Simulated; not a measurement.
# SiGa2Er3LuMn2, PBE: a self-consistent calculation at fixed positions

Program: an electronic-structure code (development build), plane waves with its own PAW datasets. The cell is a crystal's, with a point defect. It was generated, and needn't be a real material.

## Input

Lengths are in Å, energies in eV and positions fractional. Keys for the starting density, mixing and convergence are left out.

```yaml
crystal:
  lattice:
    - [3.473619, 6.356165, -0.090396]
    - [-3.516267, 6.380788, -0.101999]
    - [0.007075, -0.06773, 4.219232]
  atoms:
    - { symbol: Si, position: [0.001018, 0.001794, 0.516394] }
    - { symbol: Ga, position: [0.322787, 0.319385, 0.961427] }
    - { symbol: Ga, position: [0.67981, 0.656129, 0.023227] }
    - { symbol: Er, position: [0.588588, 0.434561, 0.509398] }
    - { symbol: Er, position: [0.456453, 0.966125, 0.518881] }
    - { symbol: Er, position: [0.97203, 0.599685, 0.512841] }
    - { symbol: Lu, position: [0.228306, 0.76176, 0.006897] }
    - { symbol: Mn, position: [0.755674, 0.976514, 0.961119] }
    - { symbol: Mn, position: [0.01784, 0.248588, 0.971771] }
kpoints:
  mp_grid: { grid: [3, 3, 4], shift: [0.0, 0.5, 0.0] }
magnetization:
  spin_polarized: false
scf:
  occupations: { method: fermi_dirac }
  lower_state_search: "off"
hamiltonian:
  pseudopotentials: { kind: paw }
  xc: pbe
basis:
  ecutwfc: 420
```

## Result

- Free energy: -66990.0719 eV per cell, -7443.3413 eV per atom (its zero depends on the PAW datasets)
- Energy extrapolated to zero smearing: -66989.1500 eV per cell
- Valence electrons: 151
- k-points at the start of the run: 19
- Spin: not polarised

Electrons near each atom are the smooth valence density's integral over a sphere (radii in Å: Si 1.40, Ga 1.40, Er 1.40, Lu 1.40, Mn 1.40). The spheres may overlap, only waves up to 11 Å⁻¹ are summed, and the values aren't ionic charges.

| Atom | Electrons |
|---|---|
| Si 1 | 3.34 |
| Ga 2 | 12.14 |
| Ga 3 | 12.34 |
| Er 4 | 20.02 |
| Er 5 | 20.06 |
| Er 6 | 20.07 |
| Lu 7 | 23.08 |
| Mn 8 | 14.28 |
| Mn 9 | 14.26 |

Long-wave Fourier components of the smooth valence density, as its integral over the cell times exp(-iG·r), in electrons:

| h k l | d, Å | Re | Im |
|---|---|---|---|
| 1 1 0 | 6.366 | -6.52 | -3.09 |
| 0 1 0 | 6.145 | -7.85 | 17.6 |
| 1 0 0 | 6.110 | -6.24 | -1.58 |
| 0 0 1 | 4.218 | 11.1 | 10.1 |
| 1 2 0 | 3.639 | -13.2 | 5.11 |
| 2 1 0 | 3.617 | -4.98 | -3.55 |
| 1 1 -1 | 3.567 | 19.6 | 6.77 |
| 0 1 -1 | 3.507 | 8.30 | -0.44 |
| 1 -1 0 | 3.495 | -11.4 | -8.72 |
| 1 0 -1 | 3.491 | 17.2 | -15.7 |
| 1 1 1 | 3.467 | 12.7 | -0.91 |
| 1 0 1 | 3.451 | 16.9 | -14.9 |
| 0 1 1 | 3.449 | 18.2 | 4.76 |
| 2 2 0 | 3.183 | 23.7 | -2.58 |

This state isn't known to be the ground state.
